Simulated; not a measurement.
# N2Sm4S3, r2SCAN: a self-consistent calculation at fixed positions

Program: an electronic-structure code (development build), plane waves with its own PAW datasets. The cell matches entry 1540305 of the Crystallography Open Database, at 0.972 times its volume per atom.

## Input

Lengths are in Å, energies in eV and positions fractional. Keys for the starting density, mixing and convergence are left out.

```yaml
crystal:
  lattice:
    - [0.0, 3.8781, 0.0]
    - [6.526919, -1.93905, 0.0]
    - [0.159523, 1.93905, -7.727211]
  atoms:
    - { symbol: "N", position: [0.2874, 0.9347, 0.3599] }
    - { symbol: "N", position: [0.7126, 0.0653, 0.6401] }
    - { symbol: Sm, position: [0.2943, 0.73032, 0.14172] }
    - { symbol: Sm, position: [0.7057, 0.26968, 0.85828] }
    - { symbol: S, position: [0.389, 0.5587, 0.7807] }
    - { symbol: S, position: [0.611, 0.4413, 0.2193] }
    - { symbol: S, position: [0.0, 0.0, 0.0] }
    - { symbol: Sm, position: [0.10692, 0.86064, 0.6468] }
    - { symbol: Sm, position: [0.89308, 0.13936, 0.3532] }
kpoints:
  mp_grid: { grid: [5, 3, 3], shift: [0.5, 0.0, 0.5] }
magnetization:
  spin_polarized: false
scf:
  occupations: { method: fermi_dirac }
  lower_state_search: standard
hamiltonian:
  pseudopotentials: { kind: paw }
  xc: r2scan
total_charge: 1
basis:
  ecutwfc: 500
```

## Result

- Free energy: -36527.6011 eV per cell, -4058.6223 eV per atom (its zero depends on the PAW datasets)
- Energy extrapolated to zero smearing: -36527.2277 eV per cell
- Valence electrons: 91
- k-points at the start of the run: 23
- Spin: not polarised

Electrons near each atom are the smooth valence density's integral over a sphere (radii in Å: N 1.02, Sm 1.40, S 1.32). The spheres may overlap, only waves up to 11 Å⁻¹ are summed, and the values aren't ionic charges.

| Atom | Electrons |
|---|---|
| N 1 | 4.86 |
| N 2 | 4.86 |
| Sm 3 | 13.68 |
| Sm 4 | 13.68 |
| S 5 | 5.36 |
| S 6 | 5.36 |
| S 7 | 5.44 |
| Sm 8 | 13.68 |
| Sm 9 | 13.68 |

Long-wave Fourier components of the smooth valence density, as its integral over the cell times exp(-iG·r), in electrons:

| h k l | d, Å | Re | Im |
|---|---|---|---|
| 0 0 1 | 7.727 | 1.99 | 0.00 |
| 0 1 0 | 6.526 | 18.3 | 0.00 |
| 0 1 1 | 5.037 | -10.4 | 0.00 |
| 0 1 -1 | 4.936 | -17.2 | 0.00 |
| 0 0 2 | 3.864 | -15.0 | 0.00 |
| 1 0 1 | 3.619 | -16.0 | 0.00 |
| 1 -1 0 | 3.619 | -16.0 | 0.00 |
| 1 0 0 | 3.610 | 6.39 | 0.00 |
| 1 -1 1 | 3.610 | 6.39 | 0.00 |
| 0 1 2 | 3.355 | 33.2 | 0.00 |
| 0 1 -2 | 3.295 | -23.7 | 0.00 |
| 0 2 0 | 3.263 | -8.52 | 0.00 |
| 0 2 1 | 3.028 | -17.7 | 0.00 |
| 1 0 2 | 3.023 | -14.5 | 0.00 |

This state isn't known to be the ground state.
